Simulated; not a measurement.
# Ag2Al2S4, r2SCANh: a self-consistent calculation at fixed positions

Program: an electronic-structure code (development build), plane waves with its own PAW datasets. The cell is strained, with displaced atoms. It was generated, and needn't be a real material.

## Input

Lengths are in Å, energies in eV and positions fractional. Keys for the starting density, mixing and convergence are left out.

```yaml
crystal:
  lattice:
    - [0.016997, 5.527766, 7.0e-05]
    - [5.530126, 0.016997, 0.075411]
    - [2.705632, 2.772319, -4.881936]
  atoms:
    - { symbol: Ag, position: [0.99608, 0.018485, 0.992851] }
    - { symbol: Ag, position: [0.743712, 0.263922, 0.50175] }
    - { symbol: Al, position: [0.497496, 0.483805, 0.000844] }
    - { symbol: Al, position: [0.244546, 0.752406, 0.492041] }
    - { symbol: S, position: [0.379548, 0.408082, 0.755897] }
    - { symbol: S, position: [0.558383, 0.12903, 0.259255] }
    - { symbol: S, position: [0.897476, 0.820348, 0.724784] }
    - { symbol: S, position: [0.191917, 0.612756, 0.252768] }
kpoints:
  mp_grid: { grid: [2, 2, 2], shift: [0, 0, 0] }
magnetization:
  spin_polarized: false
scf:
  occupations: { method: fermi_dirac }
hamiltonian:
  pseudopotentials: { kind: paw }
  xc: r2scanh
basis:
  ecutwfc: 500
```

## Result

The hybrid ran on the mesh above. Its free energy and density were then corrected to a 4×4×4 mesh, by adding the change that an r2SCAN run showed between the two meshes.

- Free energy: -19916.8012 eV per cell, -2489.6001 eV per atom (its zero depends on the PAW datasets)
- Valence electrons: 68
- k-points at the start of the run: 8
- Spin: not polarised

Electrons near each atom are the smooth valence density's integral over a sphere (radii in Å: Ag 1.40, Al 1.40, S 1.32). The spheres may overlap, only waves up to 11 Å⁻¹ are summed, and the values aren't ionic charges.

| Atom | Electrons |
|---|---|
| Ag 1 | 18.10 |
| Ag 2 | 18.19 |
| Al 3 | 3.07 |
| Al 4 | 3.19 |
| S 5 | 5.74 |
| S 6 | 5.71 |
| S 7 | 5.69 |
| S 8 | 5.72 |

Long-wave Fourier components of the smooth valence density, as the integral over the cell of the density times exp(-iG·r), in electrons:

| h k l | d, Å | Re | Im |
|---|---|---|---|
| 0 0 1 | 4.918 | -0.89 | 0.77 |
| 0 1 0 | 4.877 | 10.9 | -15.2 |
| 1 0 1 | 4.819 | 12.2 | -11.1 |
| 1 0 0 | 4.819 | 11.7 | 11.9 |
| 0 1 1 | 4.764 | 13.7 | 11.0 |
| 1 1 1 | 3.921 | -0.05 | -0.17 |
| 1 -1 0 | 3.897 | 0.29 | -0.89 |
| 1 1 0 | 3.095 | 26.9 | 9.13 |
| 1 -1 1 | 3.084 | 27.4 | 14.4 |
| 1 1 2 | 3.037 | 26.7 | -11.0 |
| 1 -1 -1 | 3.026 | 25.2 | -6.63 |
| 0 1 -1 | 2.855 | 13.4 | 10.3 |
| 1 0 2 | 2.820 | 13.5 | 13.9 |
| 1 0 -1 | 2.820 | 13.3 | -13.9 |

This state isn't known to be the ground state.
